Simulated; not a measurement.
# Si2Os2Nd, PBE: a self-consistent calculation at fixed positions

Program: an electronic-structure code (development build), plane waves with its own PAW datasets. The cell matches entry 1538246 of the Crystallography Open Database, at 1.043 times its volume per atom.

## Input

Lengths are in Å, energies in eV and positions fractional. Keys for the starting density, mixing and convergence are left out.

```yaml
crystal:
  lattice:
    - [-2.11104593, 2.11104593, 5.00870809]
    - [2.11104593, -2.11104593, 5.00870809]
    - [2.11104593, 2.11104593, -5.00870809]
  atoms:
    - { symbol: Si, position: [0.375, 0.375, 0.0] }
    - { symbol: Si, position: [0.625, 0.625, 0.0] }
    - { symbol: Os, position: [0.75, 0.25, 0.5] }
    - { symbol: Os, position: [0.25, 0.75, 0.5] }
    - { symbol: Nd, position: [0.0, 0.0, 0.0] }
kpoints:
  mp_grid: { grid: [5, 5, 6], shift: [0.0, 0.0, 0.5] }
magnetization:
  spin_polarized: true
scf:
  occupations: { method: gaussian, width: 0.178 }
hamiltonian:
  pseudopotentials: { kind: paw }
  xc: pbe
basis:
  ecutwfc: 420
```

## Result

- Free energy: -31374.8975 eV per cell, -6274.9795 eV per atom (its zero depends on the PAW datasets)
- Energy extrapolated to zero smearing: -31374.8508 eV per cell
- Valence electrons: 54
- k-points at the start of the run: 75 (the crystal's symmetry wasn't imposed)
- Spin: collinear
- Total spin moment of the cell: about 3.2 μB

Electrons near each atom are the smooth valence density's integral over a sphere (radii in Å: Si 1.40, Os 1.40, Nd 1.40). The spheres may overlap, only waves up to 11 Å⁻¹ are summed, and the values aren't ionic charges. The spin moments are the program's own, from other spheres that don't overlap.

| Atom | Electrons | Spin moment, μB |
|---|---|---|
| Si 1 | 3.89 | 0.00 |
| Si 2 | 3.89 | 0.00 |
| Os 3 | 14.97 | -0.06 |
| Os 4 | 14.97 | -0.06 |
| Nd 5 | 11.54 | 3.19 |

Long-wave Fourier components of the smooth valence density, as its integral over the cell times exp(-iG·r), in electrons:

| h k l | d, Å | Re | Im |
|---|---|---|---|
| 1 1 -1 | 5.009 | -15.6 | 0.00 |
| 0 1 0 | 3.891 | 5.95 | 0.00 |
| 0 1 -1 | 3.891 | 5.96 | 0.00 |
| 1 0 0 | 3.891 | 5.96 | 0.00 |
| 1 0 -1 | 3.891 | 5.96 | 0.00 |
| 0 0 1 | 2.986 | -9.46 | 0.00 |
| 1 -1 0 | 2.986 | -9.46 | 0.00 |
| 1 2 -2 | 2.619 | 6.38 | 0.00 |
| 1 2 -1 | 2.619 | 6.38 | 0.00 |
| 2 1 -2 | 2.619 | 6.39 | 0.00 |
| 2 1 -1 | 2.619 | 6.38 | 0.00 |
| 0 2 -1 | 2.564 | 20.3 | 0.00 |
| 1 1 0 | 2.564 | 20.3 | 0.00 |
| 1 1 -2 | 2.564 | 20.3 | 0.00 |

This state isn't known to be the ground state. An open f shell has many self-consistent states, and a run often ends in a higher one.
